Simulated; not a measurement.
# K3Au3Sb2, PBE: a self-consistent calculation at fixed positions

Program: an electronic-structure code (development build), plane waves with its own PAW datasets. The cell is strained, with displaced atoms. It was generated, and needn't be a real material.

## Input

Lengths are in Å, energies in eV and positions fractional. Keys for the starting density, mixing and convergence are left out.

```yaml
crystal:
  lattice:
    - [6.224886, 0.001933, 0.001065]
    - [-3.110769, 5.383394, -0.012483]
    - [-3.110652, 1.77785, 7.250723]
  atoms:
    - { symbol: K, position: [0.506814, 0.490215, 0.482494] }
    - { symbol: Au, position: [0.473978, 0.011667, 0.001159] }
    - { symbol: Au, position: [0.01497, 0.531021, 0.002048] }
    - { symbol: Au, position: [0.475656, 0.464581, 0.010527] }
    - { symbol: Sb, position: [0.234747, 0.766486, 0.72217] }
    - { symbol: Sb, position: [0.729714, 0.229621, 0.26265] }
    - { symbol: K, position: [0.090902, 0.917402, 0.224517] }
    - { symbol: K, position: [0.929574, 0.0952, 0.759527] }
kpoints:
  mp_grid: { grid: [4, 4, 3], shift: [0.5, 0.5, 0.5] }
magnetization:
  spin_polarized: false
scf:
  occupations: { method: fermi_dirac }
  lower_state_search: "off"
hamiltonian:
  pseudopotentials: { kind: paw }
  xc: pbe
basis:
  ecutwfc: 420
```

## Result

- Free energy: -57033.5236 eV per cell, -7129.1904 eV per atom (its zero depends on the PAW datasets)
- Energy extrapolated to zero smearing: -57033.5230 eV per cell
- Valence electrons: 114
- k-points at the start of the run: 24
- Spin: not polarised

Electrons near each atom are the smooth valence density's integral over a sphere (radii in Å: K 1.40, Au 1.40, Sb 1.40). The spheres may overlap, only waves up to 11 Å⁻¹ are summed, and the values aren't ionic charges.

| Atom | Electrons |
|---|---|
| K 1 | 7.80 |
| Au 2 | 17.93 |
| Au 3 | 17.84 |
| Au 4 | 17.89 |
| Sb 5 | 13.19 |
| Sb 6 | 13.34 |
| K 7 | 7.87 |
| K 8 | 7.85 |

Long-wave Fourier components of the smooth valence density, as its integral over the cell times exp(-iG·r), in electrons:

| h k l | d, Å | Re | Im |
|---|---|---|---|
| 0 0 1 | 7.255 | 42.7 | -2.42 |
| 0 1 0 | 5.232 | -7.60 | -2.47 |
| 1 0 0 | 5.230 | -10.8 | -7.11 |
| 1 -1 -1 | 5.227 | -8.67 | -5.19 |
| 1 0 -1 | 4.834 | -24.1 | -10.8 |
| 1 -1 0 | 4.833 | -25.5 | -9.60 |
| 0 1 1 | 4.817 | -23.9 | -0.64 |
| 0 1 -1 | 3.836 | 8.15 | -2.95 |
| 1 0 1 | 3.826 | 8.29 | -1.10 |
| 1 -1 -2 | 3.824 | 9.81 | -5.83 |
| 0 0 2 | 3.628 | 14.9 | -4.14 |
| 1 -1 1 | 3.390 | -22.8 | -5.44 |
| 1 0 -2 | 3.390 | -20.4 | -3.92 |
| 0 1 2 | 3.378 | -22.9 | -1.21 |

This state isn't known to be the ground state.
